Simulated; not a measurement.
# Pd3Nd, r2SCAN: a self-consistent calculation at fixed positions

Program: an electronic-structure code (development build), plane waves with its own PAW datasets. The cell is a known structure type with other elements put in, at an estimated volume. It was generated, and needn't be a real material.

## Input

Lengths are in Å, energies in eV and positions fractional. Keys for the starting density, mixing and convergence are left out.

```yaml
crystal:
  lattice:
    - [4.163318, 0.0, 0.0]
    - [0.0, 4.163318, 0.0]
    - [0.0, 0.0, 4.163318]
  atoms:
    - { symbol: Pd, position: [0.0, 0.5, 0.5] }
    - { symbol: Pd, position: [0.5, 0.0, 0.5] }
    - { symbol: Pd, position: [0.5, 0.5, 0.0] }
    - { symbol: Nd, position: [0.0, 0.0, 0.0] }
kpoints:
  mp_grid: { grid: [4, 4, 4], shift: [0.5, 0.5, 0.5] }
magnetization:
  spin_polarized: false
scf:
  occupations: { method: fermi_dirac, width: 0.04 }
hamiltonian:
  pseudopotentials: { kind: paw }
  xc: r2scan
basis:
  ecutwfc: 500
```

## Result

- Free energy: -28302.7289 eV per cell, -7075.6822 eV per atom (its zero depends on the PAW datasets)
- Energy extrapolated to zero smearing: -28302.6750 eV per cell
- Valence electrons: 68
- k-points at the start of the run: 32 (the crystal's symmetry wasn't imposed)
- Spin: not polarised

Electrons near each atom are the smooth valence density's integral over a sphere (radii in Å: Pd 1.40, Nd 1.40). The spheres may overlap, only waves up to 11 Å⁻¹ are summed, and the values aren't ionic charges.

| Atom | Electrons |
|---|---|
| Pd 1 | 17.32 |
| Pd 2 | 17.32 |
| Pd 3 | 17.32 |
| Nd 4 | 11.64 |

Long-wave Fourier components of the smooth valence density, as its integral over the cell times exp(-iG·r), in electrons:

| h k l | d, Å | Re | Im |
|---|---|---|---|
| 0 0 1 | 4.163 | -5.23 | 0.00 |
| 0 1 0 | 4.163 | -5.23 | 0.00 |
| 1 0 0 | 4.163 | -5.23 | 0.00 |
| 0 1 1 | 2.944 | -5.15 | 0.00 |
| 0 1 -1 | 2.944 | -5.16 | 0.00 |
| 1 0 1 | 2.944 | -5.15 | 0.00 |
| 1 0 -1 | 2.944 | -5.16 | 0.00 |
| 1 1 0 | 2.944 | -5.15 | 0.00 |
| 1 -1 0 | 2.944 | -5.16 | 0.00 |
| 1 1 1 | 2.404 | 32.9 | 0.00 |
| 1 1 -1 | 2.404 | 32.9 | 0.00 |
| 1 -1 1 | 2.404 | 32.9 | 0.00 |
| 1 -1 -1 | 2.404 | 32.9 | 0.00 |
| 0 0 2 | 2.082 | 27.0 | 0.00 |

This state isn't known to be the ground state.
